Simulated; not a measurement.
# Au6In2, r2SCAN: a self-consistent calculation at fixed positions

Program: an electronic-structure code (development build), plane waves with its own PAW datasets. The cell is strained, with displaced atoms. It was generated, and needn't be a real material.

## Input

Lengths are in Å, energies in eV and positions fractional. Keys for the starting density, mixing and convergence are left out.

```yaml
crystal:
  lattice:
    - [5.697688, 0.004413, 0.040241]
    - [0.003572, 4.662986, -0.002228]
    - [0.035465, -0.002426, 5.118013]
  atoms:
    - { symbol: Au, position: [0.979444, 0.515618, 0.664631] }
    - { symbol: Au, position: [0.451742, 0.014617, 0.312813] }
    - { symbol: In, position: [0.029437, 0.027514, 0.312994] }
    - { symbol: In, position: [0.501334, 0.535957, 0.722908] }
    - { symbol: Au, position: [0.233846, 0.991911, 0.840825] }
    - { symbol: Au, position: [0.745285, 0.985166, 0.870435] }
    - { symbol: Au, position: [0.768661, 0.561632, 0.123764] }
    - { symbol: Au, position: [0.279273, 0.451038, 0.196391] }
kpoints:
  mp_grid: { grid: [3, 4, 4], shift: [0.5, 0.5, 0.0] }
magnetization:
  spin_polarized: false
scf:
  occupations: { method: fermi_dirac, width: 0.0221 }
  lower_state_search: "off"
hamiltonian:
  pseudopotentials: { kind: paw }
  xc: r2scan
basis:
  ecutwfc: 500
```

## Result

- Free energy: -90201.5656 eV per cell, -11275.1957 eV per atom (its zero depends on the PAW datasets)
- Energy extrapolated to zero smearing: -90201.5622 eV per cell
- Valence electrons: 140
- k-points at the start of the run: 24
- Spin: not polarised

Electrons near each atom are the smooth valence density's integral over a sphere (radii in Å: Au 1.40, In 1.40). The spheres may overlap, only waves up to 11 Å⁻¹ are summed, and the values aren't ionic charges.

| Atom | Electrons |
|---|---|
| Au 1 | 18.01 |
| Au 2 | 18.26 |
| In 3 | 11.81 |
| In 4 | 11.68 |
| Au 5 | 18.07 |
| Au 6 | 18.20 |
| Au 7 | 18.21 |
| Au 8 | 18.26 |

Long-wave Fourier components of the smooth valence density, as its integral over the cell times exp(-iG·r), in electrons:

| h k l | d, Å | Re | Im |
|---|---|---|---|
| 1 0 0 | 5.697 | 0.53 | -4.46 |
| 0 0 1 | 5.118 | 16.1 | -1.56 |
| 0 1 0 | 4.663 | 1.88 | 3.98 |
| 1 0 1 | 3.834 | -11.8 | 18.0 |
| 1 0 -1 | 3.781 | 5.63 | -0.55 |
| 1 1 0 | 3.611 | -17.9 | -6.72 |
| 1 -1 0 | 3.606 | 3.11 | -7.61 |
| 0 1 -1 | 3.448 | 10.2 | 1.70 |
| 0 1 1 | 3.445 | -4.06 | 5.23 |
| 1 1 1 | 2.962 | 4.25 | 7.68 |
| 1 -1 1 | 2.961 | 10.2 | -5.95 |
| 1 1 -1 | 2.939 | -0.48 | -6.19 |
| 1 -1 -1 | 2.934 | 11.0 | 5.79 |
| 2 0 0 | 2.849 | -9.60 | 10.3 |

This state isn't known to be the ground state.
